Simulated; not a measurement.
# Mn5Cl8, BLYP: a self-consistent calculation at fixed positions

Program: an electronic-structure code (development build), plane waves with its own PAW datasets. The cell is a known structure type with other elements put in, at an estimated volume. It was generated, and needn't be a real material.

## Input

Lengths are in Å, energies in eV and positions fractional. Keys for the starting density, mixing and convergence are left out.

```yaml
crystal:
  lattice:
    - [0.0, 7.44958749, 0.0]
    - [6.73313044, -3.72479324, 0.0]
    - [2.09853447, 0.0, -5.95580431]
  atoms:
    - { symbol: Mn, position: [0.0, 0.0, 0.5] }
    - { symbol: Mn, position: [0.262, 0.0, 0.0] }
    - { symbol: Mn, position: [0.738, 0.0, 0.0] }
    - { symbol: Mn, position: [0.73, 0.46, 0.338] }
    - { symbol: Mn, position: [0.27, 0.54, 0.662] }
    - { symbol: Cl, position: [0.332, 0.196, 0.606] }
    - { symbol: Cl, position: [0.136, 0.804, 0.394] }
    - { symbol: Cl, position: [0.668, 0.804, 0.394] }
    - { symbol: Cl, position: [0.864, 0.196, 0.606] }
    - { symbol: Cl, position: [0.093, 0.186, 0.095] }
    - { symbol: Cl, position: [0.907, 0.814, 0.905] }
    - { symbol: Cl, position: [0.611, 0.222, 0.075] }
    - { symbol: Cl, position: [0.389, 0.778, 0.925] }
kpoints:
  mp_grid: { grid: [3, 3, 3], shift: [0.0, 0.0, 0.5] }
magnetization:
  spin_polarized: false
scf:
  occupations: { method: fermi_dirac }
  lower_state_search: "off"
hamiltonian:
  pseudopotentials: { kind: paw }
  xc: blyp
basis:
  ecutwfc: 420
```

## Result

- Free energy: -28206.1911 eV per cell, -2169.7070 eV per atom (its zero depends on the PAW datasets)
- Energy extrapolated to zero smearing: -28205.5525 eV per cell
- Valence electrons: 131
- k-points at the start of the run: 10
- Spin: not polarised

Electrons near each atom are the smooth valence density's integral over a sphere (radii in Å: Mn 1.40, Cl 1.28). The spheres may overlap, only waves up to 11 Å⁻¹ are summed, and the values aren't ionic charges.

| Atom | Electrons |
|---|---|
| Mn 1 | 14.40 |
| Mn 2 | 14.30 |
| Mn 3 | 14.30 |
| Mn 4 | 13.73 |
| Mn 5 | 13.73 |
| Cl 6 | 6.23 |
| Cl 7 | 6.23 |
| Cl 8 | 6.23 |
| Cl 9 | 6.23 |
| Cl 10 | 6.25 |
| Cl 11 | 6.25 |
| Cl 12 | 6.21 |
| Cl 13 | 6.21 |

Long-wave Fourier components of the smooth valence density, as its integral over the cell times exp(-iG·r), in electrons:

| h k l | d, Å | Re | Im |
|---|---|---|---|
| 1 0 0 | 6.426 | 10.9 | 0.00 |
| 1 -1 0 | 6.426 | 10.9 | 0.00 |
| 0 1 0 | 6.351 | 29.3 | 0.00 |
| 0 0 1 | 5.956 | 1.10 | 0.00 |
| 0 1 1 | 5.314 | 22.4 | 0.00 |
| 1 -1 -1 | 4.788 | 7.62 | 0.00 |
| 1 0 1 | 4.788 | 7.62 | 0.00 |
| 1 0 -1 | 4.042 | -34.0 | 0.00 |
| 1 -1 1 | 4.042 | -34.0 | 0.00 |
| 0 1 -1 | 3.765 | 26.1 | 0.00 |
| 2 -1 0 | 3.725 | 12.2 | 0.00 |
| 1 -2 0 | 3.681 | 20.6 | 0.00 |
| 1 1 0 | 3.681 | 20.6 | 0.00 |
| 1 -2 -1 | 3.636 | -33.0 | 0.00 |

This state isn't known to be the ground state.
